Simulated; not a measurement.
# Sb4O8, PBE: a self-consistent calculation at fixed positions

Program: an electronic-structure code (development build), plane waves with its own PAW datasets. The cell is disordered. It was generated, and needn't be a real material.

## Input

Lengths are in Å, energies in eV and positions fractional. Keys for the starting density, mixing and convergence are left out.

```yaml
crystal:
  lattice:
    - [4.344665, -0.024451, 3.712754]
    - [0.771063, 6.510573, 0.394353]
    - [-1.388984, 0.194081, 4.584104]
  atoms:
    - { symbol: Sb, position: [0.113961, 0.961095, 0.558107] }
    - { symbol: Sb, position: [0.387018, 0.458551, 0.34946] }
    - { symbol: Sb, position: [0.789362, 0.094362, 0.200523] }
    - { symbol: Sb, position: [0.431213, 0.17181, 0.857624] }
    - { symbol: O, position: [0.943416, 0.405681, 0.78719] }
    - { symbol: O, position: [0.168241, 0.563307, 0.891306] }
    - { symbol: O, position: [0.915664, 0.677532, 0.279515] }
    - { symbol: O, position: [0.646052, 0.820675, 0.885468] }
    - { symbol: O, position: [0.558623, 0.784568, 0.361728] }
    - { symbol: O, position: [0.548157, 0.590031, 0.7213] }
    - { symbol: O, position: [0.017518, 0.380591, 0.242752] }
    - { symbol: O, position: [0.282067, 0.771824, 0.070493] }
kpoints:
  mp_grid: { grid: [4, 3, 4], shift: [0.0, 0.5, 0.0] }
magnetization:
  spin_polarized: false
scf:
  occupations: { method: fermi_dirac }
  lower_state_search: "off"
hamiltonian:
  pseudopotentials: { kind: paw }
  xc: pbe
basis:
  ecutwfc: 420
```

## Result

- Free energy: -30446.6750 eV per cell, -2537.2229 eV per atom (its zero depends on the PAW datasets)
- Energy extrapolated to zero smearing: -30446.5273 eV per cell
- Valence electrons: 108
- k-points at the start of the run: 26
- Spin: not polarised

Electrons near each atom are the smooth valence density's integral over a sphere (radii in Å: Sb 1.40, O 0.95). The spheres may overlap, only waves up to 11 Å⁻¹ are summed, and the values aren't ionic charges.

| Atom | Electrons |
|---|---|
| Sb 1 | 12.82 |
| Sb 2 | 12.76 |
| Sb 3 | 12.93 |
| Sb 4 | 12.92 |
| O 5 | 5.30 |
| O 6 | 5.29 |
| O 7 | 5.25 |
| O 8 | 5.29 |
| O 9 | 5.36 |
| O 10 | 5.27 |
| O 11 | 5.36 |
| O 12 | 5.34 |

Long-wave Fourier components of the smooth valence density, as its integral over the cell times exp(-iG·r), in electrons:

| h k l | d, Å | Re | Im |
|---|---|---|---|
| 0 1 0 | 6.516 | 0.20 | 0.42 |
| 1 0 0 | 5.205 | -4.77 | -7.09 |
| 0 0 1 | 4.391 | 2.18 | -6.52 |
| 1 0 1 | 4.301 | 3.46 | -1.61 |
| 1 1 0 | 4.299 | 3.77 | 7.75 |
| 1 -1 0 | 3.869 | 2.54 | 9.10 |
| 1 1 1 | 3.775 | -2.14 | -1.72 |
| 0 1 1 | 3.668 | 1.44 | -1.84 |
| 0 1 -1 | 3.616 | -0.97 | -6.30 |
| 1 -1 1 | 3.430 | -1.14 | 6.16 |
| 0 2 0 | 3.258 | 7.55 | -2.82 |
| 1 2 0 | 2.906 | 17.9 | 0.75 |
| 1 0 -1 | 2.846 | -10.2 | 8.59 |
| 2 0 1 | 2.773 | 5.28 | 13.9 |

This state isn't known to be the ground state.
